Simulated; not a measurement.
# Nb2Br6, r2SCAN: a self-consistent calculation at fixed positions

Program: an electronic-structure code (development build), plane waves with its own PAW datasets. The cell is a known structure type with other elements put in, at an estimated volume. It was generated, and needn't be a real material.

## Input

Lengths are in Å, energies in eV and positions fractional. Keys for the starting density, mixing and convergence are left out.

```yaml
crystal:
  lattice:
    - [3.928767, 6.80482, 0.0]
    - [-3.928767, 6.80482, 0.0]
    - [0.0, 0.0, 4.349086]
  atoms:
    - { symbol: Nb, position: [0.3333, 0.3334, 0.25] }
    - { symbol: Nb, position: [0.6666, 0.6667, 0.75] }
    - { symbol: Br, position: [0.375, 0.917, 0.25] }
    - { symbol: Br, position: [0.083, 0.292, 0.75] }
    - { symbol: Br, position: [0.708, 0.375, 0.25] }
    - { symbol: Br, position: [0.625, 0.083, 0.75] }
    - { symbol: Br, position: [0.917, 0.708, 0.25] }
    - { symbol: Br, position: [0.292, 0.625, 0.75] }
kpoints:
  mp_grid: { grid: [3, 3, 4], shift: [0.0, 0.0, 0.5] }
magnetization:
  spin_polarized: false
scf:
  occupations: { method: fermi_dirac }
  lower_state_search: "off"
hamiltonian:
  pseudopotentials: { kind: paw }
  xc: r2scan
basis:
  ecutwfc: 500
```

## Result

- Free energy: -25886.6453 eV per cell, -3235.8307 eV per atom (its zero depends on the PAW datasets)
- Energy extrapolated to zero smearing: -25886.4622 eV per cell
- Valence electrons: 68
- k-points at the start of the run: 10
- Spin: not polarised

Electrons near each atom are the smooth valence density's integral over a sphere (radii in Å: Nb 1.40, Br 1.40). The spheres may overlap, only waves up to 11 Å⁻¹ are summed, and the values aren't ionic charges.

| Atom | Electrons |
|---|---|
| Nb 1 | 10.71 |
| Nb 2 | 10.71 |
| Br 3 | 6.01 |
| Br 4 | 6.01 |
| Br 5 | 6.01 |
| Br 6 | 6.01 |
| Br 7 | 6.01 |
| Br 8 | 6.01 |

Long-wave Fourier components of the smooth valence density, as the integral over the cell of the density times exp(-iG·r), in electrons:

| h k l | d, Å | Re | Im |
|---|---|---|---|
| 0 1 0 | 6.805 | -12.2 | 0.00 |
| 1 0 0 | 6.805 | -12.2 | 0.00 |
| 1 1 0 | 6.805 | -12.2 | 0.00 |
| 1 -1 0 | 3.929 | 6.83 | 0.01 |
| 1 2 0 | 3.929 | 6.83 | -0.01 |
| 2 1 0 | 3.929 | 6.83 | 0.01 |
| 0 1 1 | 3.665 | -7.92 | 0.00 |
| 0 1 -1 | 3.665 | 7.92 | 0.00 |
| 1 0 1 | 3.665 | -7.93 | 0.00 |
| 1 0 -1 | 3.665 | 7.93 | 0.00 |
| 1 1 1 | 3.665 | 7.93 | 0.00 |
| 1 1 -1 | 3.665 | -7.93 | 0.00 |
| 0 2 0 | 3.402 | -9.86 | 0.00 |
| 2 0 0 | 3.402 | -9.86 | 0.00 |

This state isn't known to be the ground state.
